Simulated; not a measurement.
# GeTe, PBE with spin-orbit coupling: a self-consistent calculation at fixed positions

Program: an electronic-structure code (development build), plane waves with its own PAW datasets. The cell matches entry 1539475 of the Crystallography Open Database, at 1.020 times its volume per atom.

## Input

Lengths are in Å, energies in eV and positions fractional. Keys for the starting density, mixing and convergence are left out.

```yaml
crystal:
  lattice:
    - [0.0, 3.02600486, 3.02600486]
    - [3.02600486, 0.0, 3.02600486]
    - [3.02600486, 3.02600486, 0.0]
  atoms:
    - { symbol: Ge, position: [0.0, 0.0, 0.0] }
    - { symbol: Te, position: [0.5, 0.5, 0.5] }
kpoints:
  mp_grid: { grid: [5, 5, 5], shift: [0.0, 0.0, 0.0] }
magnetization:
  noncollinear: true
  spin_orbit: true
scf:
  occupations: { method: fermi_dirac, width: 0.0152 }
hamiltonian:
  pseudopotentials: { kind: paw_fr }
  xc: pbe
basis:
  ecutwfc: 420
```

## Result

- Free energy: -11277.8877 eV per cell, -5638.9439 eV per atom (its zero depends on the PAW datasets)
- Energy extrapolated to zero smearing: -11277.8877 eV per cell
- Valence electrons: 30
- k-points at the start of the run: 10
- Spin: spinor wavefunctions, with every site's spin moment under 0.01 μB

Electrons near each atom are the smooth valence density's integral over a sphere (radii in Å: Ge 1.40, Te 1.40). The spheres may overlap, only waves up to 11 Å⁻¹ are summed, and the values aren't ionic charges.

| Atom | Electrons |
|---|---|
| Ge 1 | 12.52 |
| Te 2 | 14.06 |

Long-wave Fourier components of the smooth valence density, as its integral over the cell times exp(-iG·r), in electrons:

| h k l | d, Å | Re | Im |
|---|---|---|---|
| 0 0 1 | 3.494 | -0.22 | 0.00 |
| 0 1 0 | 3.494 | -0.22 | 0.00 |
| 1 0 0 | 3.494 | -0.22 | 0.00 |
| 1 1 1 | 3.494 | -0.22 | 0.00 |
| 0 1 1 | 3.026 | 19.1 | 0.00 |
| 1 0 1 | 3.026 | 19.1 | 0.00 |
| 1 1 0 | 3.026 | 19.1 | 0.00 |
| 0 1 -1 | 2.140 | 14.2 | 0.00 |
| 1 0 -1 | 2.140 | 14.2 | 0.00 |
| 1 1 2 | 2.140 | 14.2 | 0.00 |
| 1 2 1 | 2.140 | 14.2 | 0.00 |
| 1 -1 0 | 2.140 | 14.2 | 0.00 |
| 2 1 1 | 2.140 | 14.2 | 0.00 |
| 0 1 2 | 1.825 | 1.53 | 0.00 |

This state isn't known to be the ground state.
